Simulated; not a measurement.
# As2F6, r2SCAN: a self-consistent calculation at fixed positions

Program: an electronic-structure code (development build), plane waves with its own PAW datasets. The cell is a known structure type with other elements put in, at an estimated volume. It was generated, and needn't be a real material.

## Input

Lengths are in Å, energies in eV and positions fractional. Keys for the starting density, mixing and convergence are left out.

```yaml
crystal:
  lattice:
    - [4.269664, 0.0, 0.0]
    - [-2.134832, 3.697641, 0.0]
    - [0.0, 0.0, 7.569976]
  atoms:
    - { symbol: As, position: [0.3333, 0.6667, 0.25] }
    - { symbol: As, position: [0.6666, 0.3333, 0.75] }
    - { symbol: F, position: [0.0, 0.0, 0.25] }
    - { symbol: F, position: [0.0, 0.0, 0.75] }
    - { symbol: F, position: [0.3333, 0.6667, 0.5833] }
    - { symbol: F, position: [0.6666, 0.3333, 0.0833] }
    - { symbol: F, position: [0.3333, 0.6667, 0.9167] }
    - { symbol: F, position: [0.6667, 0.3334, 0.4167] }
kpoints:
  mp_grid: { grid: [5, 5, 3], shift: [0.0, 0.0, 0.5] }
magnetization:
  spin_polarized: false
scf:
  occupations: { method: fermi_dirac }
  lower_state_search: "off"
hamiltonian:
  pseudopotentials: { kind: paw }
  xc: r2scan
basis:
  ecutwfc: 500
```

## Result

- Free energy: -14579.6007 eV per cell, -1822.4501 eV per atom (its zero depends on the PAW datasets)
- Energy extrapolated to zero smearing: -14579.6007 eV per cell
- Valence electrons: 72
- k-points at the start of the run: 38
- Spin: not polarised

Electrons near each atom are the smooth valence density's integral over a sphere (radii in Å: As 1.40, F 0.96). The spheres may overlap, only waves up to 11 Å⁻¹ are summed, and the values aren't ionic charges.

| Atom | Electrons |
|---|---|
| As 1 | 12.79 |
| As 2 | 12.79 |
| F 3 | 6.58 |
| F 4 | 6.58 |
| F 5 | 6.58 |
| F 6 | 6.58 |
| F 7 | 6.58 |
| F 8 | 6.58 |

Long-wave Fourier components of the smooth valence density, as its integral over the cell times exp(-iG·r), in electrons:

| h k l | d, Å | Re | Im |
|---|---|---|---|
| 0 0 2 | 3.785 | -21.5 | 0.00 |
| 0 1 0 | 3.698 | -10.8 | 0.00 |
| 1 0 0 | 3.698 | -10.8 | -0.01 |
| 1 -1 0 | 3.698 | -10.8 | -0.01 |
| 0 1 1 | 3.322 | 7.75 | 0.00 |
| 0 1 -1 | 3.322 | -7.75 | 0.00 |
| 1 0 1 | 3.322 | -7.75 | -0.01 |
| 1 0 -1 | 3.322 | 7.74 | 0.00 |
| 1 -1 1 | 3.322 | 7.75 | 0.00 |
| 1 -1 -1 | 3.322 | -7.75 | 0.00 |
| 0 1 2 | 2.645 | -6.22 | 0.00 |
| 0 1 -2 | 2.645 | -6.22 | 0.00 |
| 1 0 2 | 2.645 | -6.22 | 0.00 |
| 1 0 -2 | 2.645 | -6.22 | 0.00 |

This state isn't known to be the ground state.
